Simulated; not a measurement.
# Zn2F4, r2SCAN: a self-consistent calculation at fixed positions

Program: an electronic-structure code (development build), plane waves with its own PAW datasets. The cell is strained, with displaced atoms. It was generated, and needn't be a real material.

## Input

Lengths are in Å, energies in eV and positions fractional. Keys for the starting density, mixing and convergence are left out.

```yaml
crystal:
  lattice:
    - [4.626638, 0.074311, -0.082105]
    - [0.074311, 4.743392, -0.125338]
    - [-0.0547, -0.083503, 3.175637]
  atoms:
    - { symbol: Zn, position: [0.99584, 0.015649, 0.956391] }
    - { symbol: Zn, position: [0.489493, 0.54488, 0.492151] }
    - { symbol: F, position: [0.301217, 0.302442, 0.986342] }
    - { symbol: F, position: [0.197835, 0.8585, 0.454852] }
    - { symbol: F, position: [0.730418, 0.721366, 0.915871] }
    - { symbol: F, position: [0.750855, 0.215525, 0.461002] }
kpoints:
  mp_grid: { grid: [4, 4, 6], shift: [0.0, 0.0, 0.5] }
magnetization:
  spin_polarized: false
scf:
  occupations: { method: gaussian, width: 0.2153 }
  lower_state_search: "off"
hamiltonian:
  pseudopotentials: { kind: paw }
  xc: r2scan
total_charge: -1
basis:
  ecutwfc: 500
```

## Result

- Free energy: -9884.5585 eV per cell, -1647.4264 eV per atom (its zero depends on the PAW datasets)
- Energy extrapolated to zero smearing: -9884.5512 eV per cell
- Valence electrons: 53
- k-points at the start of the run: 48
- Spin: not polarised

Electrons near each atom are the smooth valence density's integral over a sphere (radii in Å: Zn 1.40, F 0.96). The spheres may overlap, only waves up to 11 Å⁻¹ are summed, and the values aren't ionic charges.

| Atom | Electrons |
|---|---|
| Zn 1 | 11.93 |
| Zn 2 | 11.81 |
| F 3 | 6.79 |
| F 4 | 6.83 |
| F 5 | 6.83 |
| F 6 | 6.80 |

Long-wave Fourier components of the smooth valence density, as its integral over the cell times exp(-iG·r), in electrons:

| h k l | d, Å | Re | Im |
|---|---|---|---|
| 0 1 0 | 4.737 | 2.50 | 0.74 |
| 1 0 0 | 4.623 | -0.73 | 0.20 |
| 1 1 0 | 3.360 | 18.4 | -1.53 |
| 1 -1 0 | 3.259 | 19.7 | 0.25 |
| 0 0 1 | 3.171 | -0.71 | 2.28 |
| 0 1 -1 | 2.701 | 10.5 | -3.13 |
| 1 0 -1 | 2.657 | 14.0 | -1.68 |
| 1 0 1 | 2.575 | 9.18 | 1.52 |
| 0 1 1 | 2.574 | 6.50 | -1.61 |
| 1 1 -1 | 2.380 | -16.8 | 6.66 |
| 0 2 0 | 2.368 | 0.07 | -1.54 |
| 2 0 0 | 2.312 | -2.01 | 0.23 |
| 1 -1 1 | 2.286 | 14.5 | 7.01 |
| 1 -1 -1 | 2.259 | 16.0 | -5.05 |

This state isn't known to be the ground state.
